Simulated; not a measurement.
# LiBr, a composed functional: a self-consistent calculation at fixed positions

Program: an electronic-structure code (development build), plane waves with its own PAW datasets. The cell is a known structure type with other elements put in, at an estimated volume. It was generated, and needn't be a real material.

## Input

Lengths are in Å, energies in eV and positions fractional. Keys for the starting density, mixing and convergence are left out.

```yaml
crystal:
  lattice:
    - [0.0, 2.735364, 2.735364]
    - [2.735364, 0.0, 2.735364]
    - [2.735364, 2.735364, 0.0]
  atoms:
    - { symbol: Li, position: [0.0, 0.0, 0.0] }
    - { symbol: Br, position: [0.5, 0.5, 0.5] }
kpoints:
  mp_grid: { grid: [6, 6, 6], shift: [0.0, 0.0, 0.0] }
magnetization:
  spin_polarized: false
scf:
  occupations: { method: fermi_dirac }
  lower_state_search: "off"
hamiltonian:
  pseudopotentials: { kind: paw }
  xc: { exchange: r2scan, correlation: pbesol }
basis:
  ecutwfc: 500
```

## Result

- Free energy: -3008.2406 eV per cell, -1504.1203 eV per atom (its zero depends on the PAW datasets)
- Energy extrapolated to zero smearing: -3008.2406 eV per cell
- Valence electrons: 10
- k-points at the start of the run: 16
- Spin: not polarised

Electrons near each atom are the smooth valence density's integral over a sphere (radii in Å: Li 1.40, Br 1.40). The spheres may overlap, only waves up to 11 Å⁻¹ are summed, and the values aren't ionic charges.

| Atom | Electrons |
|---|---|
| Li 1 | 2.52 |
| Br 2 | 6.19 |

Long-wave Fourier components of the smooth valence density, as its integral over the cell times exp(-iG·r), in electrons:

| h k l | d, Å | Re | Im |
|---|---|---|---|
| 0 0 1 | 3.159 | -1.35 | 0.00 |
| 0 1 0 | 3.159 | -1.35 | 0.00 |
| 1 0 0 | 3.159 | -1.35 | 0.00 |
| 1 1 1 | 3.159 | -1.35 | 0.00 |
| 0 1 1 | 2.735 | 4.11 | 0.00 |
| 1 0 1 | 2.735 | 4.11 | 0.00 |
| 1 1 0 | 2.735 | 4.11 | 0.00 |
| 0 1 -1 | 1.934 | 2.06 | 0.00 |
| 1 0 -1 | 1.934 | 2.06 | 0.00 |
| 1 1 2 | 1.934 | 2.06 | 0.00 |
| 1 2 1 | 1.934 | 2.06 | 0.00 |
| 1 -1 0 | 1.934 | 2.06 | 0.00 |
| 2 1 1 | 1.934 | 2.06 | 0.00 |
| 0 1 2 | 1.649 | 1.29 | 0.00 |

This state isn't known to be the ground state.
